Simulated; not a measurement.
# TeTi, a composed functional: a self-consistent calculation at fixed positions

Program: an electronic-structure code (development build), plane waves with its own PAW datasets. The cell is a known structure type with other elements put in, then strained and with its atoms displaced. It was generated, and needn't be a real material.

## Input

Lengths are in Å, energies in eV and positions fractional. Keys for the starting density, mixing and convergence are left out.

```yaml
crystal:
  lattice:
    - [3.230237, 0.01642, 0.013651]
    - [0.01642, 3.198111, -0.016953]
    - [0.019178, -0.023817, 4.55101]
  atoms:
    - { symbol: Te, position: [0.984199, 0.04072, 0.014757] }
    - { symbol: Ti, position: [0.536324, 0.496294, 0.490345] }
kpoints:
  mp_grid: { grid: [6, 6, 4], shift: [0.0, 0.0, 0.0] }
magnetization:
  spin_polarized: false
scf:
  occupations: { method: fermi_dirac }
  lower_state_search: "off"
hamiltonian:
  pseudopotentials: { kind: paw }
  xc: { exchange: { pbe: 0.18, rpbe: 0.82 }, correlation: lyp }
basis:
  ecutwfc: 420
```

## Result

- Free energy: -9486.5672 eV per cell, -4743.2836 eV per atom (its zero depends on the PAW datasets)
- Energy extrapolated to zero smearing: -9486.5178 eV per cell
- Valence electrons: 28
- k-points at the start of the run: 76
- Spin: not polarised

Electrons near each atom are the smooth valence density's integral over a sphere (radii in Å: Te 1.40, Ti 1.40). The spheres may overlap, only waves up to 11 Å⁻¹ are summed, and the values aren't ionic charges.

| Atom | Electrons |
|---|---|
| Te 1 | 14.15 |
| Ti 2 | 10.62 |

Long-wave Fourier components of the smooth valence density, as its integral over the cell times exp(-iG·r), in electrons:

| h k l | d, Å | Re | Im |
|---|---|---|---|
| 0 0 1 | 4.551 | 2.93 | -1.74 |
| 1 0 0 | 3.230 | 2.49 | 2.76 |
| 0 1 0 | 3.198 | 1.99 | -2.72 |
| 1 0 1 | 2.645 | 14.8 | -1.04 |
| 0 1 -1 | 2.630 | 14.7 | -1.60 |
| 1 0 -1 | 2.623 | 14.3 | -0.30 |
| 0 1 1 | 2.603 | 14.1 | -2.23 |
| 1 1 0 | 2.284 | 12.5 | -2.25 |
| 0 0 2 | 2.275 | 12.6 | -0.58 |
| 1 -1 0 | 2.261 | 11.9 | 1.03 |
| 1 1 -1 | 2.043 | 1.36 | 0.90 |
| 1 1 1 | 2.040 | 1.05 | -0.80 |
| 1 -1 1 | 2.036 | 1.06 | 2.52 |
| 1 -1 -1 | 2.014 | 0.80 | 4.08 |

This state isn't known to be the ground state.
